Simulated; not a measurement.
# SbSe4Na2Tm, a composed functional +U: a self-consistent calculation at fixed positions

Program: an electronic-structure code (development build), plane waves with its own PAW datasets. The cell is a crystal's, with a point defect. It was generated, and needn't be a real material.

## Input

Lengths are in Å, energies in eV and positions fractional. Keys for the starting density, mixing and convergence are left out.

```yaml
crystal:
  lattice:
    - [-3.680667, 3.710022, 3.845291]
    - [3.747337, -3.705555, 3.907495]
    - [3.722232, 3.747121, -3.840824]
  atoms:
    - { symbol: Sb, position: [0.031164, 0.042179, 0.998185] }
    - { symbol: Se, position: [0.370071, 0.37687, 0.363048] }
    - { symbol: Se, position: [0.593087, 0.991836, 0.976077] }
    - { symbol: Se, position: [0.024718, 0.016245, 0.639391] }
    - { symbol: Se, position: [0.984554, 0.619453, 0.01182] }
    - { symbol: Na, position: [0.983261, 0.521082, 0.51972] }
    - { symbol: Tm, position: [0.525198, 0.023494, 0.500844] }
    - { symbol: Na, position: [0.488335, 0.466972, 0.993598] }
kpoints:
  mp_grid: { grid: [4, 4, 4], shift: [0.0, 0.0, 0.0] }
magnetization:
  spin_polarized: false
scf:
  occupations: { method: fermi_dirac }
hamiltonian:
  pseudopotentials: { kind: paw }
  xc:
    exchange: { pbe: { weight: 1.0, kappa: 1.116, mu: 0.2417 } }
    correlation: pbe
  hubbard:
    projectors: all-electron-ortho-atomic
    sites: [{ species: Tm, l: f, u_eff: 6.79 }]
basis:
  ecutwfc: 420
```

## Result

- Free energy: -44379.4539 eV per cell, -5547.4317 eV per atom (its zero depends on the PAW datasets)
- Energy extrapolated to zero smearing: -44379.3366 eV per cell
- Valence electrons: 120
- k-points at the start of the run: 36
- Spin: not polarised

Electrons near each atom are the smooth valence density's integral over a sphere (radii in Å: Sb 1.40, Se 1.40, Na 1.40, Tm 1.40). The spheres may overlap, only waves up to 11 Å⁻¹ are summed, and the values aren't ionic charges.

| Atom | Electrons |
|---|---|
| Sb 1 | 13.41 |
| Se 2 | 15.24 |
| Se 3 | 14.98 |
| Se 4 | 15.27 |
| Se 5 | 14.96 |
| Na 6 | 8.17 |
| Tm 7 | 20.81 |
| Na 8 | 8.23 |

Eigenvalues of the Hubbard occupation matrices (for one spin):

- Tm 7 4f: 0.47 1.00 1.00 1.00 1.00 1.00 1.00

Long-wave Fourier components of the smooth valence density, as its integral over the cell times exp(-iG·r), in electrons:

| h k l | d, Å | Re | Im |
|---|---|---|---|
| 0 1 0 | 5.426 | 23.7 | -7.63 |
| 1 0 0 | 5.377 | -1.04 | -2.25 |
| 0 1 -1 | 5.371 | -0.74 | -5.51 |
| 1 0 -1 | 5.332 | 22.9 | -5.58 |
| 0 0 1 | 5.306 | 2.36 | 2.75 |
| 1 -1 0 | 5.248 | -0.09 | -4.20 |
| 1 1 -1 | 3.876 | 0.73 | -8.43 |
| 1 -1 -1 | 3.734 | 8.61 | 0.65 |
| 1 -1 1 | 3.728 | 7.16 | -2.01 |
| 1 1 0 | 3.150 | -15.6 | 24.1 |
| 0 2 -1 | 3.135 | -12.9 | -22.5 |
| 1 1 -2 | 3.111 | -12.8 | 23.9 |
| 2 0 -1 | 3.101 | -10.7 | -21.8 |
| 0 1 1 | 3.096 | -10.9 | 27.7 |

This state isn't known to be the ground state.
